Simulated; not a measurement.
# TmMn2C2, PBE with spin-orbit coupling: a self-consistent calculation at fixed positions

Program: an electronic-structure code (development build), plane waves with its own PAW datasets. The cell is a known structure type with other elements put in, at an estimated volume. It was generated, and needn't be a real material.

## Input

Lengths are in Å, energies in eV and positions fractional. Keys for the starting density, mixing and convergence are left out.

```yaml
crystal:
  lattice:
    - [0.0, 3.79178204, 0.0]
    - [3.79178204, 0.0, 0.0]
    - [1.89589102, 1.89589102, -4.42028722]
  atoms:
    - { symbol: Tm, position: [0.0, 0.0, 0.0], spin: 2, spin_axis: [0.36672, 0.36672, -0.85501] }
    - { symbol: Mn, position: [0.75, 0.25, 0.5], spin: -4.5, spin_axis: [0.36672, 0.36672, -0.85501] }
    - { symbol: Mn, position: [0.25, 0.75, 0.5], spin: 4.5, spin_axis: [0.36672, 0.36672, -0.85501] }
    - { symbol: C, position: [0.375, 0.375, 0.25] }
    - { symbol: C, position: [0.625, 0.625, 0.75] }
kpoints:
  mp_grid: { grid: [5, 5, 4], shift: [0.5, 0.5, 0.5] }
magnetization:
  noncollinear: true
  spin_orbit: true
scf:
  occupations: { method: fermi_dirac }
hamiltonian:
  pseudopotentials: { kind: paw_fr }
  xc: pbe
basis:
  ecutwfc: 420
```

## Result

- Free energy: -21225.5271 eV per cell, -4245.1054 eV per atom (its zero depends on the PAW datasets)
- Energy extrapolated to zero smearing: -21225.3866 eV per cell
- Valence electrons: 61
- k-points at the start of the run: 60
- Spin: spinor wavefunctions
- Total spin moment of the cell: about (-0.6, -0.6, 0.6) μB

Electrons near each atom are the smooth valence density's integral over a sphere (radii in Å: Tm 1.40, Mn 1.40, C 1.06). The spheres may overlap, only waves up to 11 Å⁻¹ are summed, and the values aren't ionic charges. The spin moments are the program's own, under a smooth weight round each atom that overlaps its neighbours', so an atom can show some of a neighbour's spin and they needn't add up to the total.

| Atom | Electrons | Spin moment (x, y, z), μB |
|---|---|---|
| Tm 1 | 20.91 | -0.62, -0.62, 0.56 |
| Mn 2 | 14.81 | -1.36, -1.36, 1.31 |
| Mn 3 | 14.81 | 1.37, 1.37, -1.32 |
| C 4 | 3.56 | 0.00, 0.00, 0.00 |
| C 5 | 3.56 | 0.00, 0.00, 0.00 |

Long-wave Fourier components of the smooth valence density, as its integral over the cell times exp(-iG·r), in electrons:

| h k l | d, Å | Re | Im |
|---|---|---|---|
| 0 0 1 | 4.420 | -6.18 | 0.00 |
| 0 1 0 | 3.485 | 13.2 | 0.00 |
| 0 1 1 | 3.485 | 13.2 | 0.00 |
| 1 0 0 | 3.485 | 13.2 | 0.00 |
| 1 0 1 | 3.485 | 13.2 | 0.00 |
| 1 1 1 | 2.681 | -0.59 | 0.00 |
| 1 -1 0 | 2.681 | -0.60 | 0.00 |
| 0 1 2 | 2.327 | 15.5 | 0.00 |
| 0 1 -1 | 2.327 | 15.5 | 0.00 |
| 1 0 2 | 2.327 | 15.5 | 0.00 |
| 1 0 -1 | 2.327 | 15.5 | 0.00 |
| 1 1 0 | 2.292 | 30.1 | 0.00 |
| 1 1 2 | 2.292 | 30.1 | 0.00 |
| 1 -1 1 | 2.292 | 30.1 | 0.00 |

This state isn't known to be the ground state. An open f shell has many self-consistent states, and a run often ends in a higher one.
